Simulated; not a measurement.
# BaAlGeH, a composed functional: a self-consistent calculation at fixed positions

Program: an electronic-structure code (development build), plane waves with its own PAW datasets. The cell is a known structure type with other elements put in, at an estimated volume, with no exact symmetry. It was generated, and needn't be a real material.

## Input

Lengths are in Å, energies in eV and positions fractional. Keys for the starting density, mixing and convergence are left out.

```yaml
crystal:
  lattice:
    - [2.13161608, 3.92729431, -0.03213766]
    - [-2.20885601, 3.97188933, 0.12326557]
    - [-0.18656487, 0.06316262, 5.45103866]
  atoms:
    - { symbol: Ba, position: [0.999223, 0.053896, 0.998943] }
    - { symbol: Al, position: [0.65277, 0.690396, 0.526126] }
    - { symbol: Ge, position: [0.345661, 0.325954, 0.449294] }
    - { symbol: H, position: [0.703188, 0.653922, 0.87591] }
kpoints:
  mp_grid: { grid: [5, 5, 4], shift: [0.0, 0.5, 0.5] }
magnetization:
  spin_polarized: false
scf:
  occupations: { method: fermi_dirac }
  lower_state_search: "off"
hamiltonian:
  pseudopotentials: { kind: paw }
  xc: { exchange: { rpw86: 0.68, pbe: 0.32 }, correlation: pbe }
basis:
  ecutwfc: 420
```

## Result

- Free energy: -10866.5691 eV per cell, -2716.6423 eV per atom (its zero depends on the PAW datasets)
- Energy extrapolated to zero smearing: -10866.5681 eV per cell
- Valence electrons: 28
- k-points at the start of the run: 50
- Spin: not polarised

Electrons near each atom are the smooth valence density's integral over a sphere (radii in Å: Ba 1.40, Al 1.40, Ge 1.40, H 0.66). The spheres may overlap, only waves up to 11 Å⁻¹ are summed, and the values aren't ionic charges.

| Atom | Electrons |
|---|---|
| Ba 1 | 7.37 |
| Al 2 | 2.04 |
| Ge 3 | 12.97 |
| H 4 | 0.67 |

Long-wave Fourier components of the smooth valence density, as its integral over the cell times exp(-iG·r), in electrons:

| h k l | d, Å | Re | Im |
|---|---|---|---|
| 0 0 1 | 5.440 | -6.01 | -2.88 |
| 1 1 0 | 3.948 | -1.67 | 6.59 |
| 0 1 0 | 3.829 | -1.35 | -9.77 |
| 1 0 0 | 3.768 | -2.21 | -7.37 |
| 0 1 1 | 3.243 | 4.63 | 8.29 |
| 1 1 1 | 3.229 | 11.6 | -8.54 |
| 1 0 -1 | 3.173 | 12.6 | 6.34 |
| 1 1 -1 | 3.162 | 4.71 | -10.7 |
| 0 1 -1 | 3.030 | 10.6 | 5.99 |
| 1 0 1 | 3.027 | 5.70 | 9.30 |
| 0 0 2 | 2.720 | 10.3 | 6.07 |
| 0 1 2 | 2.297 | 2.47 | -8.79 |
| 1 2 0 | 2.269 | 9.84 | -0.95 |
| 1 1 2 | 2.263 | -5.13 | 2.45 |

This state isn't known to be the ground state.
